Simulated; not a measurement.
# HfLi2F6, r2SCAN: a self-consistent calculation at fixed positions

Program: an electronic-structure code (development build), plane waves with its own PAW datasets. The cell is strained, with displaced atoms. It was generated, and needn't be a real material.

## Input

Lengths are in Å, energies in eV and positions fractional. Keys for the starting density, mixing and convergence are left out.

```yaml
crystal:
  lattice:
    - [2.453698, 4.266782, 0.012993]
    - [-2.530209, 4.310955, 0.09411]
    - [-0.075738, 0.057736, 4.653365]
  atoms:
    - { symbol: Hf, position: [0.016186, 0.995242, 0.005022] }
    - { symbol: Li, position: [0.309093, 0.345518, 0.512142] }
    - { symbol: Li, position: [0.671994, 0.655665, 0.481096] }
    - { symbol: F, position: [0.013067, 0.327523, 0.254686] }
    - { symbol: F, position: [0.65624, 0.004882, 0.258043] }
    - { symbol: F, position: [0.314688, 0.672998, 0.252481] }
    - { symbol: F, position: [0.66448, 0.326329, 0.751637] }
    - { symbol: F, position: [0.338213, 0.996338, 0.736315] }
    - { symbol: F, position: [0.998624, 0.678207, 0.75883] }
kpoints:
  mp_grid: { grid: [4, 4, 4], shift: [0.5, 0.0, 0.0] }
magnetization:
  spin_polarized: false
scf:
  occupations: { method: fermi_dirac }
  lower_state_search: "off"
hamiltonian:
  pseudopotentials: { kind: paw }
  xc: r2scan
basis:
  ecutwfc: 500
```

## Result

- Free energy: -21017.5983 eV per cell, -2335.2887 eV per atom (its zero depends on the PAW datasets)
- Energy extrapolated to zero smearing: -21017.5983 eV per cell
- Valence electrons: 74
- k-points at the start of the run: 32
- Spin: not polarised

Electrons near each atom are the smooth valence density's integral over a sphere (radii in Å: Hf 1.40, Li 1.40, F 0.96). The spheres may overlap, only waves up to 11 Å⁻¹ are summed, and the values aren't ionic charges.

| Atom | Electrons |
|---|---|
| Hf 1 | 24.37 |
| Li 2 | 3.59 |
| Li 3 | 3.36 |
| F 4 | 6.78 |
| F 5 | 6.76 |
| F 6 | 6.83 |
| F 7 | 6.78 |
| F 8 | 6.78 |
| F 9 | 6.78 |

Long-wave Fourier components of the smooth valence density, as its integral over the cell times exp(-iG·r), in electrons:

| h k l | d, Å | Re | Im |
|---|---|---|---|
| 0 0 1 | 4.651 | 15.9 | -0.76 |
| 0 1 0 | 4.340 | 19.2 | 0.63 |
| 1 1 0 | 4.287 | 18.0 | -0.45 |
| 1 0 0 | 4.276 | 18.6 | -3.10 |
| 0 1 1 | 3.239 | 19.3 | 0.50 |
| 1 1 1 | 3.191 | 19.7 | -0.39 |
| 1 0 -1 | 3.172 | 20.7 | -0.40 |
| 1 0 1 | 3.123 | 18.9 | -2.36 |
| 1 1 -1 | 3.115 | 20.3 | -0.76 |
| 0 1 -1 | 3.111 | 18.9 | 1.17 |
| 1 2 0 | 2.498 | 3.61 | -0.43 |
| 1 -1 0 | 2.491 | 3.11 | -2.19 |
| 2 1 0 | 2.461 | 4.41 | -2.46 |
| 0 0 2 | 2.325 | -10.3 | -0.06 |

This state isn't known to be the ground state.
